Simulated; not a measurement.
# FeF6Rb2K, PBE: a self-consistent calculation at fixed positions

Program: an electronic-structure code (development build), plane waves with its own PAW datasets. The cell is strained, with displaced atoms. It was generated, and needn't be a real material.

## Input

Lengths are in Å, energies in eV and positions fractional. Keys for the starting density, mixing and convergence are left out.

```yaml
crystal:
  lattice:
    - [0.07425, 4.464598, 4.514591]
    - [4.447959, 0.077501, 4.511339]
    - [4.511382, 4.524769, 0.014079]
  atoms:
    - { symbol: Fe, position: [0.005185, 0.948564, 0.990268] }
    - { symbol: F, position: [0.824042, 0.201084, 0.216811] }
    - { symbol: F, position: [0.188544, 0.784387, 0.255475] }
    - { symbol: F, position: [0.173867, 0.847171, 0.759939] }
    - { symbol: F, position: [0.813104, 0.182229, 0.789708] }
    - { symbol: F, position: [0.260239, 0.220972, 0.723106] }
    - { symbol: F, position: [0.788621, 0.743827, 0.239414] }
    - { symbol: Rb, position: [0.26203, 0.242035, 0.268252] }
    - { symbol: Rb, position: [0.759635, 0.771202, 0.727806] }
    - { symbol: K, position: [0.507446, 0.498622, 0.526851] }
kpoints:
  mp_grid: { grid: [4, 4, 4], shift: [0.0, 0.5, 0.0] }
magnetization:
  spin_polarized: false
scf:
  occupations: { method: fermi_dirac }
  lower_state_search: "off"
hamiltonian:
  pseudopotentials: { kind: paw }
  xc: pbe
basis:
  ecutwfc: 420
```

## Result

- Free energy: -17408.1417 eV per cell, -1740.8142 eV per atom (its zero depends on the PAW datasets)
- Energy extrapolated to zero smearing: -17408.0172 eV per cell
- Valence electrons: 85
- k-points at the start of the run: 32
- Spin: not polarised

Electrons near each atom are the smooth valence density's integral over a sphere (radii in Å: Fe 1.40, F 0.96, Rb 1.40, K 1.40). The spheres may overlap, only waves up to 11 Å⁻¹ are summed, and the values aren't ionic charges.

| Atom | Electrons |
|---|---|
| Fe 1 | 17.60 |
| F 2 | 6.65 |
| F 3 | 6.66 |
| F 4 | 6.95 |
| F 5 | 6.75 |
| F 6 | 6.65 |
| F 7 | 6.69 |
| Rb 8 | 7.45 |
| Rb 9 | 7.45 |
| K 10 | 7.93 |

Long-wave Fourier components of the smooth valence density, as its integral over the cell times exp(-iG·r), in electrons:

| h k l | d, Å | Re | Im |
|---|---|---|---|
| 1 1 1 | 5.223 | 13.3 | 5.80 |
| 0 0 1 | 5.202 | 7.58 | 1.70 |
| 1 0 0 | 5.107 | 18.7 | -0.26 |
| 0 1 0 | 5.103 | 18.0 | 3.71 |
| 1 1 0 | 4.506 | 20.0 | 4.85 |
| 1 0 1 | 4.454 | 21.3 | 1.75 |
| 0 1 1 | 4.441 | 21.1 | 7.44 |
| 1 1 2 | 3.195 | 13.5 | 6.03 |
| 2 1 1 | 3.174 | 15.1 | 1.41 |
| 1 2 1 | 3.167 | 14.2 | 5.70 |
| 0 1 -1 | 3.162 | 14.2 | -1.35 |
| 1 0 -1 | 3.159 | 16.2 | 4.07 |
| 1 -1 0 | 3.097 | 20.3 | -7.52 |
| 2 2 1 | 2.723 | 4.11 | 7.28 |

This state isn't known to be the ground state.
